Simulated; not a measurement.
# Ho2In2BeS, PBE: a self-consistent calculation at fixed positions

Program: an electronic-structure code (development build), plane waves with its own PAW datasets. The cell is a stack of two films. It was generated, and needn't be a real material.

## Input

Lengths are in Å, energies in eV and positions fractional. Keys for the starting density, mixing and convergence are left out.

```yaml
crystal:
  lattice:
    - [5.108256, 0.011768, -0.051886]
    - [0.008106, 3.613065, 0.02696]
    - [-0.081119, 0.061193, 7.833682]
  atoms:
    - { symbol: Ho, position: [0.398554, 0.444826, 0.176162] }
    - { symbol: Ho, position: [0.881642, 0.459533, 0.542243] }
    - { symbol: In, position: [0.882963, 0.976427, 0.159611] }
    - { symbol: In, position: [0.400988, 0.927564, 0.538472] }
    - { symbol: Be, position: [0.513805, 0.164774, 0.830668] }
    - { symbol: S, position: [0.770355, 0.560696, 0.83299] }
kpoints:
  mp_grid: { grid: [4, 5, 3], shift: [0.5, 0.0, 0.5] }
magnetization:
  spin_polarized: false
scf:
  occupations: { method: fermi_dirac }
  lower_state_search: "off"
hamiltonian:
  pseudopotentials: { kind: paw }
  xc: pbe
basis:
  ecutwfc: 420
```

## Result

- Free energy: -34825.6390 eV per cell, -5804.2732 eV per atom (its zero depends on the PAW datasets)
- Energy extrapolated to zero smearing: -34824.9638 eV per cell
- Valence electrons: 76
- k-points at the start of the run: 30
- Spin: not polarised

Electrons near each atom are the smooth valence density's integral over a sphere (radii in Å: Ho 1.40, In 1.40, Be 1.31, S 1.32). The spheres may overlap, only waves up to 11 Å⁻¹ are summed, and the values aren't ionic charges.

| Atom | Electrons |
|---|---|
| Ho 1 | 18.95 |
| Ho 2 | 19.11 |
| In 3 | 11.48 |
| In 4 | 11.58 |
| Be 5 | 1.91 |
| S 6 | 5.49 |

Long-wave Fourier components of the smooth valence density, as its integral over the cell times exp(-iG·r), in electrons:

| h k l | d, Å | Re | Im |
|---|---|---|---|
| 0 0 1 | 7.832 | -11.7 | -13.3 |
| 1 0 0 | 5.107 | -2.66 | 6.96 |
| 1 0 -1 | 4.319 | 2.10 | -10.8 |
| 1 0 1 | 4.238 | -14.6 | 2.46 |
| 0 0 2 | 3.916 | 5.97 | -29.3 |
| 0 1 0 | 3.613 | -15.2 | -3.28 |
| 0 1 1 | 3.300 | -0.28 | -0.12 |
| 0 1 -1 | 3.261 | 7.10 | -2.47 |
| 1 0 -2 | 3.139 | 9.22 | 4.05 |
| 1 0 2 | 3.077 | 5.94 | 6.75 |
| 1 1 0 | 2.956 | -0.12 | -2.85 |
| 1 -1 0 | 2.943 | 0.10 | -2.65 |
| 1 -1 -1 | 2.777 | 15.7 | 29.7 |
| 1 1 1 | 2.766 | 34.7 | 9.41 |

This state isn't known to be the ground state.
